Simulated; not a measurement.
# BeCu, r2SCAN: a self-consistent calculation at fixed positions

Program: an electronic-structure code (development build), plane waves with its own PAW datasets. The cell is a known structure type with other elements put in, then strained and with its atoms displaced. It was generated, and needn't be a real material.

## Input

Lengths are in Å, energies in eV and positions fractional. Keys for the starting density, mixing and convergence are left out.

```yaml
crystal:
  lattice:
    - [0.022266, 2.175672, 2.1389]
    - [2.133457, 0.005902, 2.155264]
    - [2.126132, 2.18471, 0.013227]
  atoms:
    - { symbol: Be, position: [0.249223, 0.2452, 0.25054] }
    - { symbol: Cu, position: [0.979916, 0.994087, 0.009635] }
kpoints:
  mp_grid: { grid: [7, 7, 7], shift: [0.5, 0.0, 0.5] }
magnetization:
  spin_polarized: false
scf:
  occupations: { method: fermi_dirac, width: 0.0206 }
  lower_state_search: "off"
hamiltonian:
  pseudopotentials: { kind: paw }
  xc: r2scan
basis:
  ecutwfc: 500
```

## Result

- Free energy: -6721.0383 eV per cell, -3360.5192 eV per atom (its zero depends on the PAW datasets)
- Energy extrapolated to zero smearing: -6721.0377 eV per cell
- Valence electrons: 21
- k-points at the start of the run: 172
- Spin: not polarised

Electrons near each atom are the smooth valence density's integral over a sphere (radii in Å: Be 1.31, Cu 1.40). The spheres may overlap, only waves up to 11 Å⁻¹ are summed, and the values aren't ionic charges.

| Atom | Electrons |
|---|---|
| Be 1 | 3.84 |
| Cu 2 | 19.25 |

Long-wave Fourier components of the smooth valence density, as the integral over the cell of the density times exp(-iG·r), in electrons:

| h k l | d, Å | Re | Im |
|---|---|---|---|
| 1 1 1 | 2.493 | 13.1 | 1.70 |
| 0 1 0 | 2.484 | 13.2 | 0.16 |
| 0 0 1 | 2.472 | 13.1 | -1.12 |
| 1 0 0 | 2.458 | 13.0 | 1.34 |
| 1 0 1 | 2.177 | 11.9 | 0.80 |
| 1 1 0 | 2.140 | 11.6 | 1.94 |
| 0 1 1 | 2.119 | 11.7 | -0.28 |
| 0 1 -1 | 1.528 | 8.65 | 0.85 |
| 2 1 1 | 1.525 | 8.44 | 1.98 |
| 1 1 2 | 1.524 | 8.67 | 0.36 |
| 1 2 1 | 1.516 | 8.53 | 1.20 |
| 1 -1 0 | 1.513 | 8.55 | 0.77 |
| 1 0 -1 | 1.495 | 8.32 | 1.58 |
| 2 1 2 | 1.311 | 7.04 | 1.30 |

This state isn't known to be the ground state.
